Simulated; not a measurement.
# Ga2Mn6C2, PBE: a self-consistent calculation at fixed positions

Program: an electronic-structure code (development build), plane waves with its own PAW datasets. The cell is a slab in vacuum. It was generated, and needn't be a real material.

## Input

Lengths are in Å, energies in eV and positions fractional. Keys for the starting density, mixing and convergence are left out.

```yaml
crystal:
  lattice:
    - [3.995029, 0.0, 0.0]
    - [-0.015145, 3.893943, 0.0]
    - [0.0, 0.0, 22.847608]
  atoms:
    - { symbol: Ga, position: [0.984044, 0.003875, 0.37521978] }
    - { symbol: Ga, position: [0.968219, 0.063759, 0.54456471] }
    - { symbol: Mn, position: [0.446837, 0.066398, 0.45684131], spin: -4.5 }
    - { symbol: Mn, position: [0.44646, 0.058723, 0.62796981], spin: 4.5 }
    - { symbol: Mn, position: [0.525094, 0.571354, 0.37203019], spin: 4.5 }
    - { symbol: Mn, position: [0.488171, 0.548911, 0.54220767], spin: 4.5 }
    - { symbol: Mn, position: [0.00585, 0.504542, 0.45500762], spin: 4.5 }
    - { symbol: Mn, position: [0.926496, 0.605084, 0.62757209], spin: -4.5 }
    - { symbol: C, position: [0.482694, 0.518439, 0.45611031] }
    - { symbol: C, position: [0.413109, 0.57785, 0.62530553] }
kpoints:
  mp_grid: { grid: [5, 5, 1], shift: [0.0, 0.5, 0.0] }
magnetization:
  spin_polarized: true
  magnetic_field: -8.22
scf:
  occupations: { method: fermi_dirac, width: 0.0187 }
hamiltonian:
  pseudopotentials: { kind: paw }
  xc: pbe
efield:
  axis: 3
  dipole_correction: true
basis:
  ecutwfc: 420
```

## Result

- Free energy: -31457.5086 eV per cell, -3145.7509 eV per atom (its zero depends on the PAW datasets)
- Energy extrapolated to zero smearing: -31457.5053 eV per cell
- Valence electrons: 124
- k-points at the start of the run: 13
- Spin: collinear
- Total spin moment of the cell: about -4.2 μB

Electrons near each atom are the smooth valence density's integral over a sphere (radii in Å: Ga 1.40, Mn 1.40, C 1.06). The spheres may overlap, only waves up to 11 Å⁻¹ are summed, and the values aren't ionic charges. The spin moments are the program's own, from other spheres that don't overlap.

| Atom | Electrons | Spin moment, μB |
|---|---|---|
| Ga 1 | 12.04 | 0.07 |
| Ga 2 | 12.11 | 0.04 |
| Mn 3 | 15.10 | 1.96 |
| Mn 4 | 14.77 | -2.37 |
| Mn 5 | 14.42 | -2.82 |
| Mn 6 | 14.94 | -1.99 |
| Mn 7 | 14.99 | -1.14 |
| Mn 8 | 14.66 | 2.62 |
| C 9 | 4.30 | 0.04 |
| C 10 | 4.07 | 0.02 |

Long-wave Fourier components of the smooth valence density, as its integral over the cell times exp(-iG·r), in electrons:

| h k l | d, Å | Re | Im |
|---|---|---|---|
| 0 0 1 | 22.848 | -102 | 2.65 |
| 0 0 2 | 11.424 | 49.7 | -2.53 |
| 0 0 3 | 7.616 | 3.05 | -1.00 |
| 0 0 4 | 5.712 | -29.9 | 5.96 |
| 0 0 5 | 4.569 | 24.2 | -9.24 |
| 1 0 0 | 3.995 | -8.69 | -0.80 |
| 1 0 1 | 3.935 | 7.66 | 0.52 |
| 1 0 -1 | 3.935 | 6.39 | 2.46 |
| 0 1 0 | 3.894 | -7.10 | 4.72 |
| 0 1 1 | 3.839 | 5.82 | -1.46 |
| 0 1 -1 | 3.839 | 6.93 | -2.67 |
| 0 0 6 | 3.808 | -0.28 | 8.87 |
| 1 0 2 | 3.771 | -3.19 | -1.66 |
| 1 0 -2 | 3.771 | -3.14 | -4.46 |

This state isn't known to be the ground state.
